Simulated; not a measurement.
# YF5, r2SCAN: a self-consistent calculation at fixed positions

Program: an electronic-structure code (development build), plane waves with its own PAW datasets. The system is an isolated atom, molecule or cluster in a periodic box.

## Input

Lengths are in Å, energies in eV and positions fractional. Keys for the starting density, mixing and convergence are left out.

```yaml
crystal:
  lattice:
    - [11.745235, 0.0, 0.0]
    - [0.0, 11.511901, 0.0]
    - [0.0, 0.0, 11.474411]
  atoms:
    - { symbol: "Y", position: [0.500447847, 0.44710101, 0.479963969] }
    - { symbol: F, position: [0.419296556, 0.349190561, 0.659421281] }
    - { symbol: F, position: [0.456052319, 0.660530435, 0.449556734] }
    - { symbol: F, position: [0.618506314, 0.339469565, 0.340578719] }
    - { symbol: F, position: [0.332725567, 0.390228137, 0.367463646] }
    - { symbol: F, position: [0.667274433, 0.504063385, 0.596762501] }
kpoints:
  mp_grid: { grid: [1, 1, 1], shift: [0.0, 0.0, 0.0] }
magnetization:
  spin_polarized: false
scf:
  occupations: { method: fermi_dirac, width: 0.0487 }
  lower_state_search: "off"
hamiltonian:
  pseudopotentials: { kind: paw }
  xc: r2scan
basis:
  ecutwfc: 500
```

## Result

- Free energy: -7903.9026 eV per cell, -1317.3171 eV per atom (its zero depends on the PAW datasets)
- Energy extrapolated to zero smearing: -7903.7783 eV per cell
- Valence electrons: 46
- k-points at the start of the run: 1
- Spin: not polarised

Electrons near each atom are the smooth valence density's integral over a sphere (radii in Å: Y 1.40, F 0.96). The spheres may overlap, only waves up to 11 Å⁻¹ are summed, and the values aren't ionic charges.

| Atom | Electrons |
|---|---|
| Y 1 | 8.37 |
| F 2 | 6.50 |
| F 3 | 6.50 |
| F 4 | 6.52 |
| F 5 | 6.51 |
| F 6 | 6.51 |

Long-wave Fourier components of the smooth valence density, as its integral over the cell times exp(-iG·r), in electrons:

| h k l | d, Å | Re | Im |
|---|---|---|---|
| 1 0 0 | 11.745 | -34.5 | -0.54 |
| 0 1 0 | 11.512 | -33.0 | -13.1 |
| 0 0 1 | 11.474 | -34.2 | -4.58 |
| 1 1 0 | 8.221 | 23.1 | 7.64 |
| 1 -1 0 | 8.221 | 25.4 | -9.52 |
| 1 0 1 | 8.208 | 24.5 | 3.12 |
| 1 0 -1 | 8.208 | 28.0 | -2.80 |
| 0 1 1 | 8.127 | 23.1 | 8.16 |
| 0 1 -1 | 8.127 | 27.3 | 4.38 |
| 1 1 1 | 6.683 | -15.3 | -7.28 |
| 1 1 -1 | 6.683 | -21.6 | 2.25 |
| 1 -1 1 | 6.683 | -15.9 | 6.82 |
| 1 -1 -1 | 6.683 | -23.1 | 2.86 |
| 2 0 0 | 5.873 | 11.0 | 2.48 |

This state isn't known to be the ground state.
